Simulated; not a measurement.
# PbTiO3, r2SCAN: a self-consistent calculation at fixed positions

Program: an electronic-structure code (development build), plane waves with its own PAW datasets. The cell matches entry 2107528 of the Crystallography Open Database, at 1.017 times its volume per atom.

## Input

Lengths are in Å, energies in eV and positions fractional. Keys for the starting density, mixing and convergence are left out.

```yaml
crystal:
  lattice:
    - [3.97231613, 0.0, 0.0]
    - [0.0, 3.97231613, 0.0]
    - [0.0, 0.0, 4.03848285]
  atoms:
    - { symbol: Pb, position: [0.0, 0.0, 0.0] }
    - { symbol: Ti, position: [0.5, 0.5, 0.523] }
    - { symbol: O, position: [0.5, 0.5, 0.061] }
    - { symbol: O, position: [0.5, 0.0, 0.563] }
    - { symbol: O, position: [0.0, 0.5, 0.563] }
kpoints:
  mp_grid: { grid: [5, 5, 5], shift: [0.0, 0.0, 0.0] }
magnetization:
  spin_polarized: false
scf:
  occupations: { method: methfessel_paxton, width: 0.0274 }
  lower_state_search: "off"
hamiltonian:
  pseudopotentials: { kind: paw }
  xc: r2scan
basis:
  ecutwfc: 500
```

## Result

- Free energy: -16135.7778 eV per cell, -3227.1556 eV per atom (its zero depends on the PAW datasets)
- Energy extrapolated to zero smearing: -16135.7778 eV per cell
- Valence electrons: 44
- k-points at the start of the run: 18
- Spin: not polarised

Electrons near each atom are the smooth valence density's integral over a sphere (radii in Å: Pb 1.40, Ti 1.40, O 0.95). The spheres may overlap, only waves up to 11 Å⁻¹ are summed, and the values aren't ionic charges.

| Atom | Electrons |
|---|---|
| Pb 1 | 11.76 |
| Ti 2 | 11.72 |
| O 3 | 5.71 |
| O 4 | 5.72 |
| O 5 | 5.72 |

Long-wave Fourier components of the smooth valence density, as its integral over the cell times exp(-iG·r), in electrons:

| h k l | d, Å | Re | Im |
|---|---|---|---|
| 0 0 1 | 4.038 | -3.84 | 3.26 |
| 0 1 0 | 3.972 | -4.34 | 0.00 |
| 1 0 0 | 3.972 | -4.34 | 0.00 |
| 0 1 1 | 2.832 | 9.70 | 0.65 |
| 0 1 -1 | 2.832 | 9.70 | -0.65 |
| 1 0 1 | 2.832 | 9.70 | 0.65 |
| 1 0 -1 | 2.832 | 9.70 | -0.65 |
| 1 1 0 | 2.809 | 9.35 | 0.00 |
| 1 -1 0 | 2.809 | 9.35 | 0.00 |
| 1 1 1 | 2.306 | 9.93 | -3.39 |
| 1 1 -1 | 2.306 | 9.93 | 3.39 |
| 1 -1 1 | 2.306 | 9.93 | -3.39 |
| 1 -1 -1 | 2.306 | 9.93 | 3.39 |
| 0 0 2 | 2.019 | 15.5 | -7.95 |

This state isn't known to be the ground state.
